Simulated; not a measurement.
# Al2S4Li2Si2Y2Au2, r2SCAN: a self-consistent calculation at fixed positions

Program: an electronic-structure code (development build), plane waves with its own PAW datasets. The cell is a stack of two films. It was generated, and needn't be a real material.

## Input

Lengths are in Å, energies in eV and positions fractional. Keys for the starting density, mixing and convergence are left out.

```yaml
crystal:
  lattice:
    - [3.996465, -0.122751, -0.038608]
    - [0.670335, 7.311822, 0.112493]
    - [-0.095028, 0.1618, 9.30558]
  atoms:
    - { symbol: Al, position: [0.59627, 0.070851, 0.078986] }
    - { symbol: Al, position: [0.002979, 0.268038, 0.321417] }
    - { symbol: S, position: [0.98722, 0.306945, 0.108035] }
    - { symbol: S, position: [0.409536, 0.514507, 0.3392] }
    - { symbol: S, position: [0.241522, 0.808964, 0.037811] }
    - { symbol: S, position: [0.610165, 0.026145, 0.293997] }
    - { symbol: Li, position: [0.832627, 0.649022, 0.199074] }
    - { symbol: Li, position: [0.212535, 0.861248, 0.431348] }
    - { symbol: Si, position: [0.943039, 0.701671, 0.589487] }
    - { symbol: Si, position: [0.933271, 0.208258, 0.900117] }
    - { symbol: "Y", position: [0.450148, 0.941955, 0.724138] }
    - { symbol: "Y", position: [0.414078, 0.434223, 0.746105] }
    - { symbol: Au, position: [0.953585, 0.186198, 0.607168] }
    - { symbol: Au, position: [0.928987, 0.677919, 0.88557] }
kpoints:
  mp_grid: { grid: [5, 3, 2], shift: [0.0, 0.5, 0.0] }
magnetization:
  spin_polarized: false
scf:
  occupations: { method: methfessel_paxton, width: 0.0142 }
  lower_state_search: "off"
hamiltonian:
  pseudopotentials: { kind: paw }
  xc: r2scan
basis:
  ecutwfc: 500
```

## Result

- Free energy: -40444.1324 eV per cell, -2888.8666 eV per atom (its zero depends on the PAW datasets)
- Energy extrapolated to zero smearing: -40444.1324 eV per cell
- Valence electrons: 104
- k-points at the start of the run: 16
- Spin: not polarised

Electrons near each atom are the smooth valence density's integral over a sphere (radii in Å: Al 1.40, S 1.32, Li 1.40, Si 1.40, Y 1.40, Au 1.40). The spheres may overlap, only waves up to 11 Å⁻¹ are summed, and the values aren't ionic charges.

| Atom | Electrons |
|---|---|
| Al 1 | 2.50 |
| Al 2 | 2.35 |
| S 3 | 5.79 |
| S 4 | 5.26 |
| S 5 | 5.58 |
| S 6 | 5.58 |
| Li 7 | 2.67 |
| Li 8 | 2.88 |
| Si 9 | 3.15 |
| Si 10 | 3.64 |
| Y 11 | 8.86 |
| Y 12 | 8.84 |
| Au 13 | 17.97 |
| Au 14 | 18.12 |

Long-wave Fourier components of the smooth valence density, as its integral over the cell times exp(-iG·r), in electrons:

| h k l | d, Å | Re | Im |
|---|---|---|---|
| 0 0 1 | 9.300 | 2.07 | 24.8 |
| 0 1 0 | 7.326 | 1.03 | -0.21 |
| 0 1 1 | 5.849 | -10.1 | 17.6 |
| 0 1 -1 | 5.665 | -7.67 | 18.2 |
| 0 0 2 | 4.650 | -9.04 | -2.26 |
| 1 0 0 | 3.990 | 17.3 | 3.41 |
| 0 1 2 | 3.986 | -20.3 | -9.94 |
| 0 1 -2 | 3.869 | 25.0 | 14.2 |
| 1 0 -1 | 3.697 | 5.04 | -6.08 |
| 0 2 0 | 3.663 | -11.4 | -11.1 |
| 1 0 1 | 3.638 | 3.16 | 9.93 |
| 1 1 0 | 3.598 | -0.58 | -2.20 |
| 0 2 1 | 3.447 | -1.15 | -6.14 |
| 1 -1 0 | 3.417 | -4.60 | 3.78 |

This state isn't known to be the ground state.
